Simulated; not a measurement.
# Mg2N4Be4, PBE: a self-consistent calculation at fixed positions

Program: an electronic-structure code (development build), plane waves with its own PAW datasets. The cell is strained, with displaced atoms. It was generated, and needn't be a real material.

## Input

Lengths are in Å, energies in eV and positions fractional. Keys for the starting density, mixing and convergence are left out.

```yaml
crystal:
  lattice:
    - [4.276075, 2.291883, -0.05752]
    - [-1.577607, 2.555585, -0.022158]
    - [-0.030441, -0.061624, 4.986373]
  atoms:
    - { symbol: Mg, position: [0.014793, 0.020679, 0.983903] }
    - { symbol: Mg, position: [0.483998, 0.49436, 0.993029] }
    - { symbol: "N", position: [0.152644, 0.519483, 0.268694] }
    - { symbol: "N", position: [0.642775, 0.015748, 0.27416] }
    - { symbol: "N", position: [0.31504, 0.026179, 0.713666] }
    - { symbol: "N", position: [0.821768, 0.471176, 0.714103] }
    - { symbol: Be, position: [0.136704, 0.545566, 0.641816] }
    - { symbol: Be, position: [0.684726, 0.020894, 0.625106] }
    - { symbol: Be, position: [0.323436, 0.013615, 0.353413] }
    - { symbol: Be, position: [0.826051, 0.518877, 0.37308] }
kpoints:
  mp_grid: { grid: [4, 6, 4], shift: [0.0, 0.5, 0.0] }
magnetization:
  spin_polarized: false
scf:
  occupations: { method: gaussian, width: 0.2377 }
  lower_state_search: "off"
hamiltonian:
  pseudopotentials: { kind: paw }
  xc: pbe
basis:
  ecutwfc: 420
```

## Result

- Free energy: -5763.2621 eV per cell, -576.3262 eV per atom (its zero depends on the PAW datasets)
- Energy extrapolated to zero smearing: -5763.2621 eV per cell
- Valence electrons: 48
- k-points at the start of the run: 48
- Spin: not polarised

Electrons near each atom are the smooth valence density's integral over a sphere (radii in Å: Mg 1.40, N 1.02, Be 1.31). The spheres may overlap, only waves up to 11 Å⁻¹ are summed, and the values aren't ionic charges.

| Atom | Electrons |
|---|---|
| Mg 1 | 9.97 |
| Mg 2 | 9.87 |
| N 3 | 5.19 |
| N 4 | 5.18 |
| N 5 | 5.17 |
| N 6 | 5.32 |
| Be 7 | 4.11 |
| Be 8 | 4.02 |
| Be 9 | 4.02 |
| Be 10 | 3.90 |

Long-wave Fourier components of the smooth valence density, as the integral over the cell of the density times exp(-iG·r), in electrons:

| h k l | d, Å | Re | Im |
|---|---|---|---|
| 0 0 1 | 4.985 | 10.5 | 1.02 |
| 1 0 0 | 4.841 | 0.27 | -1.73 |
| 1 0 -1 | 3.515 | -0.02 | -2.74 |
| 1 0 1 | 3.432 | -0.15 | -0.76 |
| 0 1 0 | 2.997 | -0.05 | -2.24 |
| 1 -1 0 | 2.621 | 5.47 | -0.55 |
| 0 1 -1 | 2.587 | -1.37 | -1.21 |
| 0 1 1 | 2.551 | 1.00 | -0.58 |
| 0 0 2 | 2.492 | 1.54 | 0.85 |
| 1 1 0 | 2.481 | 6.83 | -0.79 |
| 2 0 0 | 2.421 | 6.69 | -1.09 |
| 1 -1 1 | 2.321 | 21.9 | 3.52 |
| 1 -1 -1 | 2.319 | 5.95 | -0.97 |
| 1 1 -1 | 2.244 | 4.70 | -1.62 |

This state isn't known to be the ground state.
